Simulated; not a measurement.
# AuCrS2, r2SCAN: a self-consistent calculation at fixed positions

Program: an electronic-structure code (development build), plane waves with its own PAW datasets. The cell is strained, with displaced atoms. It was generated, and needn't be a real material.

## Input

Lengths are in Å, energies in eV and positions fractional. Keys for the starting density, mixing and convergence are left out.

```yaml
crystal:
  lattice:
    - [1.783577, 3.056166, 0.002675]
    - [-1.77118, 3.049008, -0.002897]
    - [-1.763865, 1.013684, 7.228617]
  atoms:
    - { symbol: Au, position: [0.796649, 0.355246, 0.513632] }
    - { symbol: Cr, position: [0.266236, 0.329538, 0.998401] }
    - { symbol: S, position: [0.935489, 0.074963, 0.81358] }
    - { symbol: S, position: [0.756701, 0.548404, 0.176693] }
kpoints:
  mp_grid: { grid: [6, 6, 3], shift: [0.0, 0.5, 0.0] }
magnetization:
  spin_polarized: true
scf:
  occupations: { method: fermi_dirac, width: 0.017 }
hamiltonian:
  pseudopotentials: { kind: paw }
  xc: r2scan
basis:
  ecutwfc: 500
```

## Result

- Free energy: -18360.1812 eV per cell, -4590.0453 eV per atom (its zero depends on the PAW datasets)
- Energy extrapolated to zero smearing: -18360.1812 eV per cell
- Valence electrons: 45
- k-points at the start of the run: 54
- Spin: collinear
- Total spin moment of the cell: about 3.0 μB

Electrons near each atom are the smooth valence density's integral over a sphere (radii in Å: Au 1.40, Cr 1.40, S 1.32). The spheres may overlap, only waves up to 11 Å⁻¹ are summed, and the values aren't ionic charges. The spin moments are the program's own, from other spheres that don't overlap.

| Atom | Electrons | Spin moment, μB |
|---|---|---|
| Au 1 | 17.91 | -0.01 |
| Cr 2 | 13.43 | 2.59 |
| S 3 | 5.65 | -0.04 |
| S 4 | 5.52 | -0.04 |

Long-wave Fourier components of the smooth valence density, as its integral over the cell times exp(-iG·r), in electrons:

| h k l | d, Å | Re | Im |
|---|---|---|---|
| 0 0 1 | 7.231 | -0.11 | 1.74 |
| 0 0 2 | 3.616 | 19.2 | -2.40 |
| 1 0 0 | 3.048 | 5.07 | 5.70 |
| 0 1 1 | 3.035 | 5.20 | 4.72 |
| 1 1 0 | 3.023 | 0.80 | -6.95 |
| 1 0 -1 | 2.958 | -3.79 | -21.0 |
| 0 1 0 | 2.953 | -11.6 | -17.6 |
| 1 1 1 | 2.938 | -14.8 | 17.0 |
| 1 0 1 | 2.680 | -2.74 | -15.4 |
| 0 1 2 | 2.666 | -10.6 | -11.4 |
| 1 1 -1 | 2.660 | -11.7 | 9.39 |
| 0 1 -1 | 2.507 | -0.06 | -1.97 |
| 1 0 -2 | 2.507 | -1.90 | -1.09 |
| 1 1 2 | 2.497 | -4.80 | -1.47 |

This state isn't known to be the ground state.
